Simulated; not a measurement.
# InMn3N, PBEsol with spin-orbit coupling: a self-consistent calculation at fixed positions

Program: an electronic-structure code (development build), plane waves with its own PAW datasets. The cell is a known structure type with other elements put in, at an estimated volume. It was generated, and needn't be a real material.

## Input

Lengths are in Å, energies in eV and positions fractional. Keys for the starting density, mixing and convergence are left out.

```yaml
crystal:
  lattice:
    - [4.02387785, 0.0, 0.0]
    - [0.0, 4.02387785, 0.0]
    - [0.0, 0.0, 4.02387785]
  atoms:
    - { symbol: In, position: [0.0, 0.0, 0.0] }
    - { symbol: Mn, position: [0.0, 0.5, 0.5], spin: 4.5, spin_axis: [0.0, 0.0, 1.0] }
    - { symbol: Mn, position: [0.5, 0.0, 0.5], spin: -4.5, spin_axis: [0.0, 0.0, 1.0] }
    - { symbol: Mn, position: [0.5, 0.5, 0.0], spin: 4.5, spin_axis: [0.0, 0.0, 1.0] }
    - { symbol: "N", position: [0.5, 0.5, 0.5] }
kpoints:
  mp_grid: { grid: [5, 5, 5], shift: [0.0, 0.0, 0.0] }
magnetization:
  noncollinear: true
  spin_orbit: true
scf:
  occupations: { method: fermi_dirac }
hamiltonian:
  pseudopotentials: { kind: paw_fr }
  xc: pbesol
basis:
  ecutwfc: 420
```

## Result

- Free energy: -17513.2732 eV per cell, -3502.6546 eV per atom (its zero depends on the PAW datasets)
- Energy extrapolated to zero smearing: -17513.1838 eV per cell
- Valence electrons: 63
- k-points at the start of the run: 27
- Spin: spinor wavefunctions
- Total spin moment of the cell: about (0.0, 0.0, 2.6) μB

Electrons near each atom are the smooth valence density's integral over a sphere (radii in Å: In 1.40, Mn 1.40, N 1.02). The spheres may overlap, only waves up to 11 Å⁻¹ are summed, and the values aren't ionic charges. The spin moments are the program's own, under a smooth weight round each atom that overlaps its neighbours', so an atom can show some of a neighbour's spin and they needn't add up to the total.

| Atom | Electrons | Spin moment (x, y, z), μB |
|---|---|---|
| In 1 | 11.71 | 0.00, 0.00, -0.02 |
| Mn 2 | 14.72 | 0.00, 0.00, 2.59 |
| Mn 3 | 14.72 | 0.00, 0.00, -2.67 |
| Mn 4 | 14.72 | 0.00, 0.00, 2.59 |
| N 5 | 5.02 | 0.00, 0.00, 0.14 |

Long-wave Fourier components of the smooth valence density, as its integral over the cell times exp(-iG·r), in electrons:

| h k l | d, Å | Re | Im |
|---|---|---|---|
| 0 0 1 | 4.024 | -6.62 | 0.00 |
| 0 1 0 | 4.024 | -6.65 | 0.00 |
| 1 0 0 | 4.024 | -6.62 | 0.00 |
| 0 1 1 | 2.845 | 0.32 | 0.00 |
| 0 1 -1 | 2.845 | 0.32 | 0.00 |
| 1 0 1 | 2.845 | 0.32 | 0.00 |
| 1 0 -1 | 2.845 | 0.32 | 0.00 |
| 1 1 0 | 2.845 | 0.32 | 0.00 |
| 1 -1 0 | 2.845 | 0.32 | 0.00 |
| 1 1 1 | 2.323 | 29.0 | 0.00 |
| 1 1 -1 | 2.323 | 29.0 | 0.00 |
| 1 -1 1 | 2.323 | 29.0 | 0.00 |
| 1 -1 -1 | 2.323 | 29.0 | 0.00 |
| 0 0 2 | 2.012 | 29.4 | 0.00 |

A later search on this cell and these settings reached a state 45 meV per atom lower, so the state above isn't the ground state.
